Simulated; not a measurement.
# V2Mn4, a composed functional: a self-consistent calculation at fixed positions

Program: an electronic-structure code (development build), plane waves with its own PAW datasets. The cell is a known structure type with other elements put in, then strained and with its atoms displaced. It was generated, and needn't be a real material.

## Input

Lengths are in Å, energies in eV and positions fractional. Keys for the starting density, mixing and convergence are left out.

```yaml
crystal:
  lattice:
    - [-0.001325, 3.301093, 3.300273]
    - [3.302694, -0.000548, 3.299496]
    - [3.301961, 3.299582, 0.000186]
  atoms:
    - { symbol: V, position: [0.977968, 0.034855, 0.994187] }
    - { symbol: V, position: [0.232105, 0.265148, 0.277603] }
    - { symbol: Mn, position: [0.636161, 0.631058, 0.61683] }
    - { symbol: Mn, position: [0.119265, 0.616532, 0.648773] }
    - { symbol: Mn, position: [0.605969, 0.633605, 0.127752] }
    - { symbol: Mn, position: [0.670491, 0.116395, 0.608654] }
kpoints:
  mp_grid: { grid: [3, 3, 3], shift: [0, 0, 0] }
magnetization:
  spin_polarized: false
scf:
  occupations: { method: fermi_dirac }
hamiltonian:
  pseudopotentials: { kind: paw }
  xc:
    exchange: hjs_pbesol
    correlation: pbesol
    exx: { coeff: 0.221, omega: 0.21 }
basis:
  ecutwfc: 420
```

## Result

The hybrid ran on the mesh above. Its free energy and density were then corrected to a 5×5×5 mesh, by adding the change that a PBEsol run showed between the two meshes.

- Free energy: -21278.2602 eV per cell, -3546.3767 eV per atom (its zero depends on the PAW datasets)
- Valence electrons: 86
- k-points at the start of the run: 14
- Spin: not polarised

Electrons near each atom are the smooth valence density's integral over a sphere (radii in Å: V 1.40, Mn 1.40). The spheres may overlap, only waves up to 11 Å⁻¹ are summed, and the values aren't ionic charges.

| Atom | Electrons |
|---|---|
| V 1 | 12.27 |
| V 2 | 12.27 |
| Mn 3 | 15.38 |
| Mn 4 | 15.39 |
| Mn 5 | 15.33 |
| Mn 6 | 15.41 |

Long-wave Fourier components of the smooth valence density, as its integral over the cell times exp(-iG·r), in electrons:

| h k l | d, Å | Re | Im |
|---|---|---|---|
| 1 0 0 | 3.813 | -3.39 | 10.3 |
| 0 1 0 | 3.812 | -7.43 | 5.75 |
| 1 1 1 | 3.811 | -6.19 | -6.84 |
| 0 0 1 | 3.811 | -8.81 | 7.25 |
| 0 1 1 | 3.303 | -1.69 | 0.65 |
| 1 0 1 | 3.301 | -2.24 | 2.16 |
| 1 1 0 | 3.300 | 1.05 | -1.14 |
| 1 -1 0 | 2.336 | 13.1 | 7.96 |
| 1 0 -1 | 2.335 | 12.5 | -4.54 |
| 1 2 1 | 2.334 | 12.9 | -2.03 |
| 1 1 2 | 2.334 | 12.7 | -4.44 |
| 2 1 1 | 2.334 | 12.4 | -0.41 |
| 0 1 -1 | 2.333 | 12.8 | 0.53 |
| 1 -1 -1 | 1.992 | 13.1 | 16.5 |

This state isn't known to be the ground state.
